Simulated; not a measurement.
# Ge2DyPd2, PBE: a self-consistent calculation at fixed positions

Program: an electronic-structure code (development build), plane waves with its own PAW datasets. The cell is a known structure type with other elements put in, then strained and with its atoms displaced. It was generated, and needn't be a real material.

## Input

Lengths are in Å, energies in eV and positions fractional. Keys for the starting density, mixing and convergence are left out.

```yaml
crystal:
  lattice:
    - [0.005755, 4.15208, -0.004312]
    - [4.13393, 0.005755, -0.003852]
    - [2.074282, 2.083888, -4.75229]
  atoms:
    - { symbol: Ge, position: [0.343228, 0.366528, 0.239408] }
    - { symbol: Ge, position: [0.617694, 0.657891, 0.741381] }
    - { symbol: Dy, position: [0.000266, 0.974273, 0.984833] }
    - { symbol: Pd, position: [0.745858, 0.234017, 0.494609] }
    - { symbol: Pd, position: [0.291636, 0.794083, 0.477709] }
kpoints:
  mp_grid: { grid: [5, 5, 4], shift: [0.0, 0.0, 0.0] }
magnetization:
  spin_polarized: false
scf:
  occupations: { method: fermi_dirac }
  lower_state_search: "off"
hamiltonian:
  pseudopotentials: { kind: paw }
  xc: pbe
basis:
  ecutwfc: 420
```

## Result

- Free energy: -33139.5832 eV per cell, -6627.9166 eV per atom (its zero depends on the PAW datasets)
- Energy extrapolated to zero smearing: -33139.1831 eV per cell
- Valence electrons: 84
- k-points at the start of the run: 51
- Spin: not polarised

Electrons near each atom are the smooth valence density's integral over a sphere (radii in Å: Ge 1.40, Dy 1.40, Pd 1.40). The spheres may overlap, only waves up to 11 Å⁻¹ are summed, and the values aren't ionic charges.

| Atom | Electrons |
|---|---|
| Ge 1 | 13.71 |
| Ge 2 | 13.71 |
| Dy 3 | 17.97 |
| Pd 4 | 17.82 |
| Pd 5 | 17.82 |

Long-wave Fourier components of the smooth valence density, as its integral over the cell times exp(-iG·r), in electrons:

| h k l | d, Å | Re | Im |
|---|---|---|---|
| 0 0 1 | 4.748 | -13.5 | -1.05 |
| 1 0 1 | 3.807 | 0.69 | -1.74 |
| 1 0 0 | 3.801 | -3.31 | -1.30 |
| 0 1 1 | 3.793 | -6.90 | 4.04 |
| 0 1 0 | 3.788 | 6.31 | 2.94 |
| 1 1 1 | 2.934 | 8.76 | 7.78 |
| 1 -1 0 | 2.925 | 8.09 | 2.45 |
| 1 0 2 | 2.520 | 20.9 | 4.71 |
| 0 1 2 | 2.515 | 22.3 | 4.40 |
| 1 0 -1 | 2.515 | 27.8 | -1.04 |
| 0 1 -1 | 2.511 | 19.8 | -0.30 |
| 1 1 2 | 2.499 | 33.1 | 3.72 |
| 1 1 0 | 2.493 | 25.4 | -2.24 |
| 1 -1 1 | 2.491 | 29.6 | 0.15 |

This state isn't known to be the ground state.
